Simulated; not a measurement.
# Ce2Au, a composed functional +U: a self-consistent calculation at fixed positions

Program: an electronic-structure code (development build), plane waves with its own PAW datasets. The cell is a known structure type with other elements put in, then strained and with its atoms displaced. It was generated, and needn't be a real material.

## Input

Lengths are in Å, energies in eV and positions fractional. Keys for the starting density, mixing and convergence are left out.

```yaml
crystal:
  lattice:
    - [-0.00635, 3.973264, 0.011551]
    - [3.885158, -0.00635, -0.030596]
    - [1.989765, 1.964445, -6.845555]
  atoms:
    - { symbol: Ce, position: [0.229778, 0.392675, 0.334308] }
    - { symbol: Ce, position: [0.72531, 0.689985, 0.68101] }
    - { symbol: Au, position: [0.911396, 0.027285, 0.019315] }
kpoints:
  mp_grid: { grid: [5, 5, 3], shift: [0.0, 0.5, 0.0] }
magnetization:
  spin_polarized: false
scf:
  occupations: { method: fermi_dirac, width: 0.0126 }
hamiltonian:
  pseudopotentials: { kind: paw }
  xc: { exchange: r2scan, correlation: pbe }
  hubbard:
    projectors: all-electron-ortho-atomic
    sites: [{ species: Ce, l: f, u: 5.3, j: 0.41 }]
basis:
  ecutwfc: 500
```

## Result

- Free energy: -26335.1755 eV per cell, -8778.3918 eV per atom (its zero depends on the PAW datasets)
- Energy extrapolated to zero smearing: -26335.1714 eV per cell
- Valence electrons: 43
- k-points at the start of the run: 38
- Spin: not polarised

Electrons near each atom are the smooth valence density's integral over a sphere (radii in Å: Ce 1.40, Au 1.40). The spheres may overlap, only waves up to 11 Å⁻¹ are summed, and the values aren't ionic charges.

| Atom | Electrons |
|---|---|
| Ce 1 | 9.21 |
| Ce 2 | 9.22 |
| Au 3 | 17.73 |

Eigenvalues of the Hubbard occupation matrices (for one spin):

- Ce 1 4f: 0.00 0.00 0.00 0.01 0.01 0.01 0.44
- Ce 2 4f: 0.00 0.00 0.00 0.01 0.01 0.01 0.44

Long-wave Fourier components of the smooth valence density, as its integral over the cell times exp(-iG·r), in electrons:

| h k l | d, Å | Re | Im |
|---|---|---|---|
| 0 0 1 | 6.835 | 8.10 | -1.65 |
| 1 0 0 | 3.821 | 11.8 | 7.40 |
| 1 0 1 | 3.810 | 1.82 | 4.95 |
| 0 1 1 | 3.752 | 8.27 | -2.40 |
| 0 1 0 | 3.722 | 6.71 | -0.52 |
| 0 0 2 | 3.418 | 6.68 | -2.58 |
| 1 0 -1 | 3.003 | 16.9 | 8.85 |
| 1 0 2 | 2.986 | 18.4 | 3.95 |
| 0 1 2 | 2.979 | 18.9 | -7.72 |
| 0 1 -1 | 2.934 | 19.7 | -2.36 |
| 1 -1 0 | 2.782 | 13.9 | 9.73 |
| 1 1 1 | 2.773 | 17.4 | 1.69 |
| 1 -1 -1 | 2.590 | 1.30 | 5.00 |
| 1 1 2 | 2.576 | 9.71 | 1.47 |

A later search on this cell and these settings reached a state 2.2 meV per atom lower, so the state above isn't the ground state.
